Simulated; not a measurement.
# Au6S4Zr4, a composed functional: a self-consistent calculation at fixed positions

Program: an electronic-structure code (development build), plane waves with its own PAW datasets. The cell is a known structure type with other elements put in, at an estimated volume. It was generated, and needn't be a real material.

## Input

Lengths are in Å, energies in eV and positions fractional. Keys for the starting density, mixing and convergence are left out.

```yaml
crystal:
  lattice:
    - [-4.142731, 4.142731, 4.142731]
    - [4.142731, -4.142731, 4.142731]
    - [4.142731, 4.142731, -4.142731]
  atoms:
    - { symbol: Au, position: [0.25, 0.5529, 0.3029] }
    - { symbol: Au, position: [0.75, 0.9471, 0.1971] }
    - { symbol: Au, position: [0.3029, 0.25, 0.5529] }
    - { symbol: Au, position: [0.1971, 0.75, 0.9471] }
    - { symbol: Au, position: [0.5529, 0.3029, 0.25] }
    - { symbol: Au, position: [0.9471, 0.1971, 0.75] }
    - { symbol: S, position: [0.5418, 0.5418, 0.5418] }
    - { symbol: S, position: [0.5, 0.0, 0.9582] }
    - { symbol: S, position: [0.9582, 0.5, 0.0] }
    - { symbol: S, position: [0.0, 0.9582, 0.5] }
    - { symbol: Zr, position: [0.0214, 0.0214, 0.0214] }
    - { symbol: Zr, position: [0.5, 0.0, 0.4786] }
    - { symbol: Zr, position: [0.4786, 0.5, 0.0] }
    - { symbol: Zr, position: [0.0, 0.4786, 0.5] }
kpoints:
  mp_grid: { grid: [3, 3, 3], shift: [0.5, 0.5, 0.5] }
magnetization:
  spin_polarized: false
scf:
  occupations: { method: fermi_dirac }
  lower_state_search: "off"
hamiltonian:
  pseudopotentials: { kind: paw }
  xc:
    exchange: { pbe: { weight: 1.0, kappa: 0.947, mu: 0.1379 } }
    correlation: lda
basis:
  ecutwfc: 420
```

## Result

- Free energy: -98972.6478 eV per cell, -7069.4748 eV per atom (its zero depends on the PAW datasets)
- Energy extrapolated to zero smearing: -98972.3913 eV per cell
- Valence electrons: 186
- k-points at the start of the run: 4
- Spin: not polarised

Electrons near each atom are the smooth valence density's integral over a sphere (radii in Å: Au 1.40, S 1.32, Zr 1.40). The spheres may overlap, only waves up to 11 Å⁻¹ are summed, and the values aren't ionic charges.

| Atom | Electrons |
|---|---|
| Au 1 | 18.32 |
| Au 2 | 18.32 |
| Au 3 | 18.32 |
| Au 4 | 18.32 |
| Au 5 | 18.32 |
| Au 6 | 18.32 |
| S 7 | 5.68 |
| S 8 | 5.68 |
| S 9 | 5.68 |
| S 10 | 5.68 |
| Zr 11 | 10.07 |
| Zr 12 | 10.07 |
| Zr 13 | 10.07 |
| Zr 14 | 10.07 |

Long-wave Fourier components of the smooth valence density, as its integral over the cell times exp(-iG·r), in electrons:

| h k l | d, Å | Re | Im |
|---|---|---|---|
| 0 0 1 | 5.859 | 0.00 | -20.6 |
| 0 1 0 | 5.859 | 0.00 | -20.6 |
| 0 1 -1 | 5.859 | 0.00 | 20.6 |
| 1 0 0 | 5.859 | 0.00 | -20.6 |
| 1 0 -1 | 5.859 | 0.00 | -20.6 |
| 1 -1 0 | 5.859 | 0.00 | 20.6 |
| 1 1 -1 | 4.143 | -5.98 | 0.00 |
| 1 -1 1 | 4.143 | -5.98 | 0.00 |
| 1 -1 -1 | 4.143 | -5.98 | 0.00 |
| 0 1 1 | 3.382 | 15.2 | 29.3 |
| 0 1 -2 | 3.382 | 15.2 | 29.3 |
| 0 2 -1 | 3.382 | -15.2 | 29.3 |
| 1 0 1 | 3.382 | 15.2 | 29.3 |
| 1 0 -2 | 3.382 | -15.2 | -29.3 |

This state isn't known to be the ground state.
